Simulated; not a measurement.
# Ni6Se4Pb4, PBE +U: a self-consistent calculation at fixed positions

Program: an electronic-structure code (development build), plane waves with its own PAW datasets. The cell is a crystal's, with a point defect. It was generated, and needn't be a real material.

## Input

Lengths are in Å, energies in eV and positions fractional. Keys for the starting density, mixing and convergence are left out.

```yaml
crystal:
  lattice:
    - [8.409896, 4.844425, 0.013473]
    - [-2.827035, 4.885538, -0.021228]
    - [0.026579, -3.262462, 4.775208]
  atoms:
    - { symbol: Ni, position: [0.977617, 0.985221, 0.527167], spin: 2.0 }
    - { symbol: Ni, position: [0.494806, 0.471353, 0.466197], spin: 2.0 }
    - { symbol: Ni, position: [0.259251, 0.241858, 0.529938], spin: 2.0 }
    - { symbol: Ni, position: [0.720958, 0.77369, 0.491136], spin: 2.0 }
    - { symbol: Ni, position: [0.964588, 0.462739, 0.482654], spin: 2.0 }
    - { symbol: Se, position: [0.500899, 0.054928, 0.501223] }
    - { symbol: Se, position: [0.147506, 0.374454, 0.828765] }
    - { symbol: Se, position: [0.654949, 0.92869, 0.847955] }
    - { symbol: Se, position: [0.367248, 0.082517, 0.150578] }
    - { symbol: Ni, position: [0.831412, 0.603352, 0.127479], spin: 2.0 }
    - { symbol: Pb, position: [0.237359, 0.766338, 0.511687] }
    - { symbol: Pb, position: [0.752969, 0.241799, 0.482641] }
    - { symbol: Pb, position: [0.017842, 0.016057, 0.01754] }
    - { symbol: Pb, position: [0.503473, 0.449848, 0.927716] }
kpoints:
  mp_grid: { grid: [2, 4, 4], shift: [0.5, 0.5, 0.0] }
magnetization:
  spin_polarized: true
scf:
  occupations: { method: fermi_dirac }
  lower_state_search: "off"
hamiltonian:
  pseudopotentials: { kind: paw }
  xc: pbe
  hubbard:
    projectors: all-electron-ortho-atomic
    sites: [{ species: Ni, l: d, u_eff: 1.5 }]
total_charge: 1
basis:
  ecutwfc: 420
```

## Result

- Free energy: -104544.0610 eV per cell, -7467.4329 eV per atom (its zero depends on the PAW datasets)
- Energy extrapolated to zero smearing: -104543.9292 eV per cell
- Valence electrons: 227
- k-points at the start of the run: 16
- Spin: collinear

Electrons near each atom are the smooth valence density's integral over a sphere (radii in Å: Ni 1.38, Se 1.40, Pb 1.40). The spheres may overlap, only waves up to 11 Å⁻¹ are summed, and the values aren't ionic charges. The spin moments are the program's own, from other spheres that don't overlap.

| Atom | Electrons | Spin moment, μB |
|---|---|---|
| Ni 1 | 17.75 | 0.12 |
| Ni 2 | 17.93 | 0.05 |
| Ni 3 | 18.03 | 0.01 |
| Ni 4 | 17.87 | 0.18 |
| Ni 5 | 17.53 | 0.10 |
| Se 6 | 15.66 | 0.01 |
| Se 7 | 15.24 | 0.00 |
| Se 8 | 15.25 | 0.01 |
| Se 9 | 15.50 | 0.01 |
| Ni 10 | 17.32 | 0.57 |
| Pb 11 | 11.95 | 0.00 |
| Pb 12 | 12.14 | 0.00 |
| Pb 13 | 11.91 | 0.00 |
| Pb 14 | 12.18 | 0.00 |

Long-wave Fourier components of the smooth valence density, as its integral over the cell times exp(-iG·r), in electrons:

| h k l | d, Å | Re | Im |
|---|---|---|---|
| 1 0 0 | 9.198 | -2.47 | 8.76 |
| 1 0 -1 | 4.922 | -6.57 | -2.29 |
| 0 1 -1 | 4.873 | -7.58 | 3.62 |
| 0 1 0 | 4.841 | 4.20 | -15.0 |
| 0 0 1 | 4.767 | -60.2 | 3.36 |
| 1 1 -1 | 4.622 | 12.8 | -6.94 |
| 1 -1 0 | 4.610 | 32.8 | -9.31 |
| 2 0 0 | 4.599 | 9.79 | 5.88 |
| 1 -1 1 | 4.048 | -36.6 | 2.87 |
| 1 1 0 | 4.018 | -38.2 | 2.96 |
| 2 0 -1 | 4.010 | -40.0 | -4.53 |
| 1 0 1 | 3.769 | 8.32 | 0.40 |
| 2 -1 0 | 3.650 | -7.08 | 7.41 |
| 2 1 -1 | 3.647 | 1.31 | 6.23 |

This state isn't known to be the ground state.
